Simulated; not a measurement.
# Ba2CuWO6, PBE: a self-consistent calculation at fixed positions

Program: an electronic-structure code (development build), plane waves with its own PAW datasets. The cell is a slab in vacuum. It was generated, and needn't be a real material.

## Input

Lengths are in Å, energies in eV and positions fractional. Keys for the starting density, mixing and convergence are left out.

```yaml
crystal:
  lattice:
    - [5.807935, 0.0, 0.0]
    - [-0.63179, -5.938872, 0.0]
    - [0.0, 0.0, 19.21444949]
  atoms:
    - { symbol: Ba, position: [0.851923, 0.638791, 0.55584343] }
    - { symbol: Ba, position: [0.341778, 0.134362, 0.55458463] }
    - { symbol: Cu, position: [0.852448, 0.133915, 0.44907563] }
    - { symbol: W, position: [0.353667, 0.635983, 0.44934874] }
    - { symbol: O, position: [0.120924, 0.391414, 0.44237541] }
    - { symbol: O, position: [0.863005, 0.161609, 0.55762459] }
    - { symbol: O, position: [0.607062, 0.88601, 0.46084936] }
    - { symbol: O, position: [0.334668, 0.626462, 0.55534493] }
    - { symbol: O, position: [0.585156, 0.420448, 0.45055857] }
    - { symbol: O, position: [0.146155, 0.850071, 0.44866503] }
kpoints:
  mp_grid: { grid: [3, 3, 1], shift: [0.0, 0.0, 0.0] }
magnetization:
  spin_polarized: false
scf:
  occupations: { method: gaussian, width: 0.0225 }
  lower_state_search: "off"
hamiltonian:
  pseudopotentials: { kind: paw }
  xc: pbe
efield:
  axis: 3
  dipole_correction: true
basis:
  ecutwfc: 420
```

## Result

- Free energy: -32316.1426 eV per cell, -3231.6143 eV per atom (its zero depends on the PAW datasets)
- Energy extrapolated to zero smearing: -32316.1397 eV per cell
- Valence electrons: 89
- k-points at the start of the run: 5
- Spin: not polarised

Electrons near each atom are the smooth valence density's integral over a sphere (radii in Å: Ba 1.40, Cu 1.40, W 1.40, O 0.95). The spheres may overlap, only waves up to 11 Å⁻¹ are summed, and the values aren't ionic charges.

| Atom | Electrons |
|---|---|
| Ba 1 | 7.35 |
| Ba 2 | 7.34 |
| Cu 3 | 18.35 |
| W 4 | 13.06 |
| O 5 | 5.65 |
| O 6 | 5.49 |
| O 7 | 5.64 |
| O 8 | 5.59 |
| O 9 | 5.61 |
| O 10 | 5.68 |

Long-wave Fourier components of the smooth valence density, as its integral over the cell times exp(-iG·r), in electrons:

| h k l | d, Å | Re | Im |
|---|---|---|---|
| 0 0 1 | 19.214 | -83.2 | -6.91 |
| 0 0 2 | 9.607 | 66.9 | 13.4 |
| 0 0 3 | 6.405 | -43.9 | -19.0 |
| 0 1 0 | 5.939 | 1.65 | -3.28 |
| 1 0 0 | 5.775 | 3.18 | 2.33 |
| 0 1 1 | 5.674 | -2.66 | 2.35 |
| 0 1 -1 | 5.674 | -0.81 | 3.63 |
| 1 0 1 | 5.531 | -2.08 | -3.01 |
| 1 0 -1 | 5.531 | -3.54 | -1.71 |
| 0 1 2 | 5.052 | 3.75 | -0.80 |
| 0 1 -2 | 5.052 | 0.16 | -3.57 |
| 1 0 2 | 4.950 | 0.19 | 3.68 |
| 1 0 -2 | 4.950 | 3.39 | 1.15 |
| 0 0 4 | 4.804 | 18.8 | 22.9 |

This state isn't known to be the ground state.
